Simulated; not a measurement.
# Au6S5Cs4, r2SCAN: a self-consistent calculation at fixed positions

Program: an electronic-structure code (development build), plane waves with its own PAW datasets. The cell is a slab in vacuum. It was generated, and needn't be a real material.

## Input

Lengths are in Å, energies in eV and positions fractional. Keys for the starting density, mixing and convergence are left out.

```yaml
crystal:
  lattice:
    - [11.178562, 0.0, 0.0]
    - [3.986785, -9.056881, 0.0]
    - [0.0, 0.0, 20.6487314]
  atoms:
    - { symbol: Au, position: [0.602901, 0.129618, 0.42216763] }
    - { symbol: Au, position: [0.294631, 0.191993, 0.47878176] }
    - { symbol: Au, position: [0.375801, 0.494481, 0.46321414] }
    - { symbol: Au, position: [0.993678, 0.645671, 0.58835244] }
    - { symbol: Au, position: [0.501528, 0.683192, 0.42036837] }
    - { symbol: Au, position: [0.069853, 0.317653, 0.56409053] }
    - { symbol: S, position: [0.793615, 0.97318, 0.41229735] }
    - { symbol: S, position: [0.23491, 0.086565, 0.57134421] }
    - { symbol: S, position: [0.444822, 0.617876, 0.51562518] }
    - { symbol: Cs, position: [0.124845, 0.914112, 0.45772415] }
    - { symbol: Cs, position: [0.715426, 0.33865, 0.49616611] }
    - { symbol: Cs, position: [0.593373, 0.870538, 0.53379374] }
    - { symbol: Cs, position: [0.005549, 0.582622, 0.41164757] }
    - { symbol: S, position: [0.877067, 0.519135, 0.54766939] }
    - { symbol: S, position: [0.357564, 0.335658, 0.41311892] }
kpoints:
  mp_grid: { grid: [2, 2, 1], shift: [0.5, 0.0, 0.0] }
magnetization:
  spin_polarized: false
scf:
  occupations: { method: fermi_dirac, width: 0.0381 }
  lower_state_search: "off"
hamiltonian:
  pseudopotentials: { kind: paw }
  xc: r2scan
efield:
  axis: 3
  dipole_correction: true
  amplitude: -0.057
basis:
  ecutwfc: 500
```

## Result

- Free energy: -106255.3234 eV per cell, -7083.6882 eV per atom (its zero depends on the PAW datasets)
- Energy extrapolated to zero smearing: -106255.3220 eV per cell
- Valence electrons: 180
- k-points at the start of the run: 2
- Spin: not polarised

Electrons near each atom are the smooth valence density's integral over a sphere (radii in Å: Au 1.40, S 1.32, Cs 1.40). The spheres may overlap, only waves up to 11 Å⁻¹ are summed, and the values aren't ionic charges.

| Atom | Electrons |
|---|---|
| Au 1 | 18.05 |
| Au 2 | 17.95 |
| Au 3 | 18.73 |
| Au 4 | 17.77 |
| Au 5 | 17.86 |
| Au 6 | 17.98 |
| S 7 | 5.56 |
| S 8 | 5.39 |
| S 9 | 5.95 |
| Cs 10 | 6.67 |
| Cs 11 | 6.71 |
| Cs 12 | 6.68 |
| Cs 13 | 6.68 |
| S 14 | 5.44 |
| S 15 | 6.09 |

Long-wave Fourier components of the smooth valence density, as the integral over the cell of the density times exp(-iG·r), in electrons:

| h k l | d, Å | Re | Im |
|---|---|---|---|
| 0 0 1 | 20.649 | -163 | -13.8 |
| 0 0 2 | 10.324 | 119 | 23.5 |
| 1 0 0 | 10.231 | -13.6 | -22.4 |
| 1 0 1 | 9.168 | 16.9 | 52.2 |
| 1 0 -1 | 9.168 | 11.8 | -7.86 |
| 0 1 0 | 9.057 | -25.5 | -11.9 |
| 1 1 0 | 8.754 | -28.0 | 13.2 |
| 0 1 1 | 8.294 | 21.9 | 6.62 |
| 0 1 -1 | 8.294 | 24.6 | 19.1 |
| 1 1 1 | 8.060 | 36.0 | -25.7 |
| 1 1 -1 | 8.060 | 12.6 | 5.43 |
| 1 0 2 | 7.267 | -19.1 | -73.1 |
| 1 0 -2 | 7.267 | -12.7 | 30.4 |
| 0 0 3 | 6.883 | -62.2 | -26.9 |

This state isn't known to be the ground state.
